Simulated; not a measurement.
# Na5SCoO2, r2SCAN: a self-consistent calculation at fixed positions

Program: an electronic-structure code (development build), plane waves with its own PAW datasets. The cell is strained, with displaced atoms. It was generated, and needn't be a real material.

## Input

Lengths are in Å, energies in eV and positions fractional. Keys for the starting density, mixing and convergence are left out.

```yaml
crystal:
  lattice:
    - [4.553836, 0.023669, 0.007388]
    - [0.023669, 4.559524, 0.011708]
    - [0.012944, 0.020513, 7.971757]
  atoms:
    - { symbol: Na, position: [0.979656, 0.011338, 0.491277] }
    - { symbol: S, position: [0.517432, 0.516064, 0.503121] }
    - { symbol: Na, position: [0.053604, 0.506267, 0.266689] }
    - { symbol: Na, position: [0.49165, 0.001162, 0.274578] }
    - { symbol: Na, position: [0.950512, 0.496834, 0.724861] }
    - { symbol: Na, position: [0.53306, 0.968594, 0.742568] }
    - { symbol: Co, position: [0.017878, 0.014124, 0.987444] }
    - { symbol: O, position: [0.982942, 0.99484, 0.209759] }
    - { symbol: O, position: [0.997232, 0.97488, 0.801962] }
kpoints:
  mp_grid: { grid: [4, 4, 3], shift: [0.5, 0.0, 0.0] }
magnetization:
  spin_polarized: false
scf:
  occupations: { method: fermi_dirac }
  lower_state_search: "off"
hamiltonian:
  pseudopotentials: { kind: paw }
  xc: r2scan
basis:
  ecutwfc: 500
```

## Result

- Free energy: -14620.5847 eV per cell, -1624.5094 eV per atom (its zero depends on the PAW datasets)
- Energy extrapolated to zero smearing: -14620.4509 eV per cell
- Valence electrons: 80
- k-points at the start of the run: 24
- Spin: not polarised

Electrons near each atom are the smooth valence density's integral over a sphere (radii in Å: Na 1.40, S 1.32, Co 1.39, O 0.95). The spheres may overlap, only waves up to 11 Å⁻¹ are summed, and the values aren't ionic charges.

| Atom | Electrons |
|---|---|
| Na 1 | 8.36 |
| S 2 | 5.32 |
| Na 3 | 8.37 |
| Na 4 | 8.38 |
| Na 5 | 8.39 |
| Na 6 | 8.41 |
| Co 7 | 18.43 |
| O 8 | 5.71 |
| O 9 | 5.99 |

Long-wave Fourier components of the smooth valence density, as its integral over the cell times exp(-iG·r), in electrons:

| h k l | d, Å | Re | Im |
|---|---|---|---|
| 0 0 1 | 7.972 | 1.82 | 0.77 |
| 0 1 0 | 4.559 | 28.6 | 1.20 |
| 1 0 0 | 4.554 | 28.1 | 1.46 |
| 0 0 2 | 3.986 | -11.9 | 4.34 |
| 0 1 1 | 3.966 | 12.5 | -0.58 |
| 1 0 1 | 3.959 | 7.41 | -2.39 |
| 0 1 -1 | 3.949 | 15.6 | -1.31 |
| 1 0 -1 | 3.949 | 19.1 | -3.48 |
| 1 1 0 | 3.239 | 5.35 | -1.30 |
| 1 -1 0 | 3.205 | 5.78 | 3.04 |
| 0 1 2 | 3.008 | 8.57 | 2.03 |
| 1 1 1 | 3.007 | 12.7 | -1.41 |
| 1 0 2 | 3.004 | 10.9 | -0.27 |
| 1 0 -2 | 2.994 | 7.50 | -2.90 |

This state isn't known to be the ground state.
